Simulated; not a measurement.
# LiPtGa2, revPBE: a self-consistent calculation at fixed positions

Program: an electronic-structure code (development build), plane waves with its own PAW datasets. The cell is a known structure type with other elements put in, at an estimated volume, with no exact symmetry. It was generated, and needn't be a real material.

## Input

Lengths are in Å, energies in eV and positions fractional. Keys for the starting density, mixing and convergence are left out.

```yaml
crystal:
  lattice:
    - [-0.04422345, 3.16581812, 3.16018484]
    - [3.0009334, 0.08915499, 3.02680741]
    - [3.08172508, 3.11323135, 0.00836331]
  atoms:
    - { symbol: Li, position: [0.006515, 0.01085, 0.970071] }
    - { symbol: Pt, position: [0.471871, 0.516844, 0.49535] }
    - { symbol: Ga, position: [0.239338, 0.25461, 0.249761] }
    - { symbol: Ga, position: [0.767594, 0.761858, 0.751113] }
kpoints:
  mp_grid: { grid: [5, 5, 5], shift: [0.0, 0.0, 0.5] }
magnetization:
  spin_polarized: false
scf:
  occupations: { method: fermi_dirac }
  lower_state_search: "off"
hamiltonian:
  pseudopotentials: { kind: paw }
  xc: revpbe
basis:
  ecutwfc: 420
```

## Result

- Free energy: -20314.3290 eV per cell, -5078.5823 eV per atom (its zero depends on the PAW datasets)
- Energy extrapolated to zero smearing: -20314.3178 eV per cell
- Valence electrons: 47
- k-points at the start of the run: 63
- Spin: not polarised

Electrons near each atom are the smooth valence density's integral over a sphere (radii in Å: Li 1.40, Pt 1.40, Ga 1.40). The spheres may overlap, only waves up to 11 Å⁻¹ are summed, and the values aren't ionic charges.

| Atom | Electrons |
|---|---|
| Li 1 | 2.99 |
| Pt 2 | 17.12 |
| Ga 3 | 12.15 |
| Ga 4 | 12.15 |

Long-wave Fourier components of the smooth valence density, as its integral over the cell times exp(-iG·r), in electrons:

| h k l | d, Å | Re | Im |
|---|---|---|---|
| 1 0 0 | 3.647 | -8.67 | -2.38 |
| 1 1 1 | 3.577 | -12.7 | -0.92 |
| 0 0 1 | 3.566 | -10.4 | 0.03 |
| 0 1 0 | 3.442 | -9.69 | 1.14 |
| 1 0 1 | 3.092 | -5.55 | 3.03 |
| 1 1 0 | 3.085 | -5.25 | 1.93 |
| 0 1 1 | 3.061 | -5.41 | 0.39 |
| 2 1 1 | 2.236 | 23.5 | 0.69 |
| 1 0 -1 | 2.219 | 23.8 | 0.46 |
| 1 1 2 | 2.190 | 23.4 | 0.18 |
| 1 -1 0 | 2.161 | 23.0 | 2.48 |
| 0 1 -1 | 2.135 | 22.9 | -2.04 |
| 1 2 1 | 2.130 | 22.8 | -1.86 |
| 2 1 0 | 1.903 | -6.79 | -1.37 |

This state isn't known to be the ground state.
